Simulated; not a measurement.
# ClCd2Au, a composed functional: a self-consistent calculation at fixed positions

Program: an electronic-structure code (development build), plane waves with its own PAW datasets. The cell is a known structure type with other elements put in, then strained and with its atoms displaced. It was generated, and needn't be a real material.

## Input

Lengths are in Å, energies in eV and positions fractional. Keys for the starting density, mixing and convergence are left out.

```yaml
crystal:
  lattice:
    - [0.037585, 3.418559, 3.318803]
    - [3.49299, 0.0504, 3.305987]
    - [3.554969, 3.467722, -0.011579]
  atoms:
    - { symbol: Cl, position: [0.026554, 0.974585, 0.967657] }
    - { symbol: Cd, position: [0.274349, 0.268384, 0.258397] }
    - { symbol: Cd, position: [0.763568, 0.684131, 0.725788] }
    - { symbol: Au, position: [0.534357, 0.52982, 0.500731] }
kpoints:
  mp_grid: { grid: [5, 5, 5], shift: [0.0, 0.0, 0.5] }
magnetization:
  spin_polarized: false
scf:
  occupations: { method: gaussian, width: 0.0452 }
  lower_state_search: "off"
hamiltonian:
  pseudopotentials: { kind: paw }
  xc: { exchange: r2scan, correlation: pbesol }
basis:
  ecutwfc: 500
```

## Result

- Free energy: -30817.6862 eV per cell, -7704.4215 eV per atom (its zero depends on the PAW datasets)
- Energy extrapolated to zero smearing: -30817.6849 eV per cell
- Valence electrons: 66
- k-points at the start of the run: 63
- Spin: not polarised

Electrons near each atom are the smooth valence density's integral over a sphere (radii in Å: Cl 1.28, Cd 1.40, Au 1.40). The spheres may overlap, only waves up to 11 Å⁻¹ are summed, and the values aren't ionic charges.

| Atom | Electrons |
|---|---|
| Cl 1 | 6.31 |
| Cd 2 | 18.65 |
| Cd 3 | 18.79 |
| Au 4 | 17.98 |

Long-wave Fourier components of the smooth valence density, as its integral over the cell times exp(-iG·r), in electrons:

| h k l | d, Å | Re | Im |
|---|---|---|---|
| 0 0 1 | 3.984 | -12.9 | 0.86 |
| 1 1 1 | 3.966 | 3.72 | 7.58 |
| 1 0 0 | 3.912 | -10.3 | 2.39 |
| 0 1 0 | 3.892 | -17.3 | 2.17 |
| 0 1 1 | 3.504 | -9.95 | -6.49 |
| 1 0 1 | 3.417 | -11.9 | -0.73 |
| 1 1 0 | 3.318 | -11.5 | -5.89 |
| 1 1 2 | 2.482 | 31.4 | -0.26 |
| 1 0 -1 | 2.418 | 33.7 | -6.66 |
| 1 -1 0 | 2.412 | 32.9 | -6.90 |
| 1 2 1 | 2.401 | 27.1 | -0.34 |
| 2 1 1 | 2.381 | 30.0 | -6.09 |
| 0 1 -1 | 2.380 | 33.3 | 0.43 |
| 0 1 2 | 2.118 | 2.58 | 4.70 |

This state isn't known to be the ground state.
